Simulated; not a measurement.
# Sc2Au2As2, r2SCAN: a self-consistent calculation at fixed positions

Program: an electronic-structure code (development build), plane waves with its own PAW datasets. The cell is a known structure type with other elements put in, at an estimated volume. It was generated, and needn't be a real material.

## Input

Lengths are in Å, energies in eV and positions fractional. Keys for the starting density, mixing and convergence are left out.

```yaml
crystal:
  lattice:
    - [4.372664, 0.0, 0.0]
    - [-2.186332, 3.78684, 0.0]
    - [0.0, 0.0, 7.062497]
  atoms:
    - { symbol: Sc, position: [0.0, 0.0, 0.5] }
    - { symbol: Au, position: [0.6667, 0.3333, 0.2158] }
    - { symbol: Au, position: [0.6666, 0.3333, 0.7842] }
    - { symbol: Sc, position: [0.0, 0.0, 0.0] }
    - { symbol: As, position: [0.3333, 0.6667, 0.297] }
    - { symbol: As, position: [0.3334, 0.6667, 0.703] }
kpoints:
  mp_grid: { grid: [5, 5, 3], shift: [0.0, 0.0, 0.0] }
magnetization:
  spin_polarized: false
scf:
  occupations: { method: methfessel_paxton, width: 0.0828 }
  lower_state_search: "off"
hamiltonian:
  pseudopotentials: { kind: paw }
  xc: r2scan
basis:
  ecutwfc: 500
```

## Result

- Free energy: -40341.1640 eV per cell, -6723.5273 eV per atom (its zero depends on the PAW datasets)
- Energy extrapolated to zero smearing: -40341.1631 eV per cell
- Valence electrons: 90
- k-points at the start of the run: 24
- Spin: not polarised

Electrons near each atom are the smooth valence density's integral over a sphere (radii in Å: Sc 1.40, Au 1.40, As 1.40). The spheres may overlap, only waves up to 11 Å⁻¹ are summed, and the values aren't ionic charges.

| Atom | Electrons |
|---|---|
| Sc 1 | 9.41 |
| Au 2 | 18.03 |
| Au 3 | 18.03 |
| Sc 4 | 9.38 |
| As 5 | 14.24 |
| As 6 | 14.24 |

Long-wave Fourier components of the smooth valence density, as its integral over the cell times exp(-iG·r), in electrons:

| h k l | d, Å | Re | Im |
|---|---|---|---|
| 0 0 1 | 7.062 | -0.59 | 0.00 |
| 0 1 0 | 3.787 | -10.6 | -4.19 |
| 1 0 0 | 3.787 | -10.6 | 4.19 |
| 1 -1 0 | 3.787 | -10.6 | -4.19 |
| 0 0 2 | 3.531 | -28.2 | 0.00 |
| 0 1 1 | 3.337 | 0.38 | -10.2 |
| 0 1 -1 | 3.337 | 0.38 | -10.2 |
| 1 0 1 | 3.337 | 0.38 | 10.2 |
| 1 0 -1 | 3.337 | 0.38 | 10.2 |
| 1 -1 1 | 3.337 | 0.38 | -10.2 |
| 1 -1 -1 | 3.337 | 0.38 | -10.2 |
| 0 1 2 | 2.583 | 27.5 | 2.89 |
| 0 1 -2 | 2.583 | 27.5 | 2.89 |
| 1 0 2 | 2.583 | 27.5 | -2.89 |

This state isn't known to be the ground state.
